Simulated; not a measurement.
# Ca2O6Si2, PBE: a self-consistent calculation at fixed positions

Program: an electronic-structure code (development build), plane waves with its own PAW datasets. The cell is a known structure type with other elements put in, at an estimated volume. It was generated, and needn't be a real material.

## Input

Lengths are in Å, energies in eV and positions fractional. Keys for the starting density, mixing and convergence are left out.

```yaml
crystal:
  lattice:
    - [0.0, 3.793615, 3.793615]
    - [3.793615, 0.0, 3.793615]
    - [3.793615, 3.793615, 0.0]
  atoms:
    - { symbol: Ca, position: [0.0, 0.0, 0.0] }
    - { symbol: O, position: [0.0, 0.0, 0.5] }
    - { symbol: O, position: [0.5, 0.5, 0.0] }
    - { symbol: O, position: [0.5, 0.0, 0.0] }
    - { symbol: O, position: [0.0, 0.5, 0.5] }
    - { symbol: O, position: [0.5, 0.0, 0.5] }
    - { symbol: O, position: [0.0, 0.5, 0.0] }
    - { symbol: Ca, position: [0.5, 0.5, 0.5] }
    - { symbol: Si, position: [0.25, 0.25, 0.25] }
    - { symbol: Si, position: [0.75, 0.75, 0.75] }
kpoints:
  mp_grid: { grid: [4, 4, 4], shift: [0.0, 0.0, 0.0] }
magnetization:
  spin_polarized: false
scf:
  occupations: { method: fermi_dirac }
  lower_state_search: "off"
hamiltonian:
  pseudopotentials: { kind: paw }
  xc: pbe
basis:
  ecutwfc: 420
```

## Result

- Free energy: -8321.5714 eV per cell, -832.1571 eV per atom (its zero depends on the PAW datasets)
- Energy extrapolated to zero smearing: -8321.5713 eV per cell
- Valence electrons: 64
- k-points at the start of the run: 8
- Spin: not polarised

Electrons near each atom are the smooth valence density's integral over a sphere (radii in Å: Ca 1.40, O 0.95, Si 1.40). The spheres may overlap, only waves up to 11 Å⁻¹ are summed, and the values aren't ionic charges.

| Atom | Electrons |
|---|---|
| Ca 1 | 8.38 |
| O 2 | 5.75 |
| O 3 | 5.75 |
| O 4 | 5.75 |
| O 5 | 5.75 |
| O 6 | 5.75 |
| O 7 | 5.75 |
| Ca 8 | 8.38 |
| Si 9 | 4.70 |
| Si 10 | 4.70 |

Long-wave Fourier components of the smooth valence density, as the integral over the cell of the density times exp(-iG·r), in electrons:

| h k l | d, Å | Re | Im |
|---|---|---|---|
| 0 1 1 | 3.794 | 0.15 | 0.00 |
| 1 0 1 | 3.794 | 0.15 | 0.00 |
| 1 1 0 | 3.794 | 0.15 | 0.00 |
| 1 1 2 | 2.683 | 2.85 | 0.00 |
| 1 -1 0 | 2.683 | 2.85 | 0.00 |
| 0 1 -1 | 2.683 | 2.85 | 0.00 |
| 1 0 -1 | 2.683 | 2.85 | 0.00 |
| 1 2 1 | 2.683 | 2.85 | 0.00 |
| 2 1 1 | 2.683 | 2.85 | 0.00 |
| 0 0 2 | 2.190 | 28.3 | 0.00 |
| 0 2 0 | 2.190 | 28.3 | 0.00 |
| 2 0 0 | 2.190 | 28.3 | 0.00 |
| 2 2 2 | 2.190 | 28.3 | 0.00 |
| 0 2 2 | 1.897 | 23.3 | 0.00 |

This state isn't known to be the ground state.
